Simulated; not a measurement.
# Cu2Se2Fe2O2, r2SCAN: a self-consistent calculation at fixed positions

Program: an electronic-structure code (development build), plane waves with its own PAW datasets. The cell is a known structure type with other elements put in, then strained and with its atoms displaced. It was generated, and needn't be a real material.

## Input

Lengths are in Å, energies in eV and positions fractional. Keys for the starting density, mixing and convergence are left out.

```yaml
crystal:
  lattice:
    - [3.844475, -0.015143, -0.003274]
    - [-0.015143, 3.882712, -0.029067]
    - [-0.007405, -0.065749, 8.627495]
  atoms:
    - { symbol: Cu, position: [0.723946, 0.222245, 0.483354] }
    - { symbol: Cu, position: [0.19873, 0.733589, 0.496392] }
    - { symbol: Se, position: [0.241704, 0.263863, 0.339381] }
    - { symbol: Se, position: [0.756367, 0.783102, 0.652657] }
    - { symbol: Fe, position: [0.281885, 0.759401, 0.004188] }
    - { symbol: Fe, position: [0.721596, 0.251809, 0.005074] }
    - { symbol: O, position: [0.254617, 0.226516, 0.921538] }
    - { symbol: O, position: [0.764767, 0.766387, 0.07766] }
kpoints:
  mp_grid: { grid: [5, 5, 2], shift: [0.0, 0.0, 0.5] }
magnetization:
  spin_polarized: true
scf:
  occupations: { method: fermi_dirac, width: 0.0236 }
hamiltonian:
  pseudopotentials: { kind: paw }
  xc: r2scan
basis:
  ecutwfc: 500
```

## Result

- Free energy: -34326.5500 eV per cell, -4290.8188 eV per atom (its zero depends on the PAW datasets)
- Energy extrapolated to zero smearing: -34326.5471 eV per cell
- Valence electrons: 114
- k-points at the start of the run: 25
- Spin: collinear
- Total spin moment of the cell: about 9.1 μB

Electrons near each atom are the smooth valence density's integral over a sphere (radii in Å: Cu 1.40, Se 1.40, Fe 1.40, O 0.95). The spheres may overlap, only waves up to 11 Å⁻¹ are summed, and the values aren't ionic charges. The spin moments are the program's own, from other spheres that don't overlap.

| Atom | Electrons | Spin moment, μB |
|---|---|---|
| Cu 1 | 18.94 | 0.14 |
| Cu 2 | 18.96 | 0.14 |
| Se 3 | 15.29 | 0.11 |
| Se 4 | 15.26 | 0.11 |
| Fe 5 | 15.56 | 3.48 |
| Fe 6 | 15.51 | 3.46 |
| O 7 | 5.69 | 0.38 |
| O 8 | 5.72 | 0.36 |

Long-wave Fourier components of the smooth valence density, as its integral over the cell times exp(-iG·r), in electrons:

| h k l | d, Å | Re | Im |
|---|---|---|---|
| 0 0 1 | 8.627 | -12.7 | -3.59 |
| 0 0 2 | 4.313 | 54.5 | 2.15 |
| 0 1 0 | 3.882 | 4.52 | -0.08 |
| 1 0 0 | 3.844 | -0.85 | 0.64 |
| 0 1 -1 | 3.561 | 16.1 | -3.36 |
| 0 1 1 | 3.520 | -16.6 | 2.14 |
| 1 0 -1 | 3.514 | 6.50 | -0.85 |
| 1 0 1 | 3.509 | -21.2 | -1.10 |
| 0 1 -2 | 2.908 | -27.0 | 3.83 |
| 0 0 3 | 2.876 | 15.8 | -5.75 |
| 1 0 -2 | 2.873 | -26.6 | 1.68 |
| 1 0 2 | 2.867 | 22.3 | 0.92 |
| 0 1 2 | 2.864 | 30.3 | -0.78 |
| 1 -1 0 | 2.743 | -19.9 | -0.97 |

This state isn't known to be the ground state.
